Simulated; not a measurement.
# Hf, PBEsol: a self-consistent calculation at fixed positions

Program: an electronic-structure code (development build), plane waves with its own PAW datasets. The system is an isolated atom, molecule or cluster in a periodic box.

## Input

Lengths are in Å, energies in eV and positions fractional. Keys for the starting density, mixing and convergence are left out.

```yaml
crystal:
  lattice:
    - [9.480372, 0.0, 0.0]
    - [0.0, 9.480372, 0.0]
    - [0.0, 0.0, 9.480372]
  atoms:
    - { symbol: Hf, position: [0.5, 0.5, 0.5], spin: 2.0 }
kpoints:
  mp_grid: { grid: [1, 1, 1], shift: [0.0, 0.0, 0.0] }
magnetization:
  spin_polarized: true
scf:
  occupations: { method: gaussian, width: 0.0136 }
hamiltonian:
  pseudopotentials: { kind: paw }
  xc: pbesol
basis:
  ecutwfc: 420
```

## Result

- Free energy: -15590.9893 eV per cell, -15590.9893 eV per atom (its zero depends on the PAW datasets)
- Energy extrapolated to zero smearing: -15590.9893 eV per cell
- Valence electrons: 26
- k-points at the start of the run: 1
- Spin: collinear
- Total spin moment of the cell: about 2.0 μB

Electrons near each atom are the smooth valence density's integral over a sphere (radii in Å: Hf 1.40). The spheres may overlap, only waves up to 11 Å⁻¹ are summed, and the values aren't ionic charges. The spin moments are the program's own, from other spheres that don't overlap.

| Atom | Electrons | Spin moment, μB |
|---|---|---|
| Hf 1 | 23.69 | 2.00 |

Long-wave Fourier components of the smooth valence density, as its integral over the cell times exp(-iG·r), in electrons:

| h k l | d, Å | Re | Im |
|---|---|---|---|
| 0 0 1 | 9.480 | -24.6 | 0.00 |
| 0 1 0 | 9.480 | -24.6 | 0.00 |
| 1 0 0 | 9.480 | -24.6 | 0.00 |
| 0 1 1 | 6.704 | 23.4 | 0.00 |
| 0 1 -1 | 6.704 | 23.4 | 0.00 |
| 1 0 1 | 6.704 | 23.4 | 0.00 |
| 1 0 -1 | 6.704 | 23.4 | 0.00 |
| 1 1 0 | 6.704 | 23.4 | 0.00 |
| 1 -1 0 | 6.704 | 23.4 | 0.00 |
| 1 1 1 | 5.473 | -22.4 | 0.00 |
| 1 1 -1 | 5.473 | -22.4 | 0.00 |
| 1 -1 1 | 5.473 | -22.4 | 0.00 |
| 1 -1 -1 | 5.473 | -22.4 | 0.00 |
| 0 0 2 | 4.740 | 21.6 | 0.00 |

This state isn't known to be the ground state.
